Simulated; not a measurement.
# Ag2Ga2S4, r2SCAN: a self-consistent calculation at fixed positions

Program: an electronic-structure code (development build), plane waves with its own PAW datasets. The cell is strained, with displaced atoms. It was generated, and needn't be a real material.

## Input

Lengths are in Å, energies in eV and positions fractional. Keys for the starting density, mixing and convergence are left out.

```yaml
crystal:
  lattice:
    - [0.172654, 5.875094, 0.18281]
    - [6.001142, 0.172654, -0.031717]
    - [3.115229, 2.860577, -4.925333]
  atoms:
    - { symbol: Ag, position: [0.008867, 0.004905, 0.000302] }
    - { symbol: Ag, position: [0.745313, 0.247046, 0.498293] }
    - { symbol: Ga, position: [0.480314, 0.487041, 0.026066] }
    - { symbol: Ga, position: [0.253097, 0.7446, 0.491427] }
    - { symbol: S, position: [0.367501, 0.416608, 0.754814] }
    - { symbol: S, position: [0.604711, 0.134126, 0.244336] }
    - { symbol: S, position: [0.867887, 0.841567, 0.75274] }
    - { symbol: S, position: [0.149158, 0.60775, 0.26138] }
kpoints:
  mp_grid: { grid: [4, 4, 4], shift: [0.0, 0.5, 0.0] }
magnetization:
  spin_polarized: false
scf:
  occupations: { method: fermi_dirac }
  lower_state_search: "off"
hamiltonian:
  pseudopotentials: { kind: paw }
  xc: r2scan
basis:
  ecutwfc: 500
```

## Result

- Free energy: -26416.1238 eV per cell, -3302.0155 eV per atom (its zero depends on the PAW datasets)
- Energy extrapolated to zero smearing: -26416.1238 eV per cell
- Valence electrons: 88
- k-points at the start of the run: 32
- Spin: not polarised

Electrons near each atom are the smooth valence density's integral over a sphere (radii in Å: Ag 1.40, Ga 1.40, S 1.32). The spheres may overlap, only waves up to 11 Å⁻¹ are summed, and the values aren't ionic charges.

| Atom | Electrons |
|---|---|
| Ag 1 | 18.01 |
| Ag 2 | 18.06 |
| Ga 3 | 12.27 |
| Ga 4 | 12.15 |
| S 5 | 5.45 |
| S 6 | 5.45 |
| S 7 | 5.35 |
| S 8 | 5.45 |

Long-wave Fourier components of the smooth valence density, as the integral over the cell of the density times exp(-iG·r), in electrons:

| h k l | d, Å | Re | Im |
|---|---|---|---|
| 1 0 0 | 5.201 | 3.72 | 2.09 |
| 0 1 1 | 5.170 | 3.90 | 4.37 |
| 0 1 0 | 5.108 | 3.19 | -5.62 |
| 0 0 1 | 4.993 | -0.07 | -2.51 |
| 1 0 1 | 4.917 | 4.20 | -4.40 |
| 1 1 1 | 4.318 | 0.17 | -2.56 |
| 1 -1 0 | 4.072 | -0.02 | 1.26 |
| 1 1 0 | 3.328 | 45.6 | 13.8 |
| 1 -1 -1 | 3.242 | 45.5 | -11.0 |
| 1 1 2 | 3.207 | 44.6 | -11.8 |
| 1 -1 1 | 3.075 | 43.9 | 9.36 |
| 0 2 1 | 2.997 | 33.4 | 1.13 |
| 1 0 -1 | 2.977 | 5.23 | -7.25 |
| 2 0 1 | 2.929 | 32.8 | 0.17 |

This state isn't known to be the ground state.
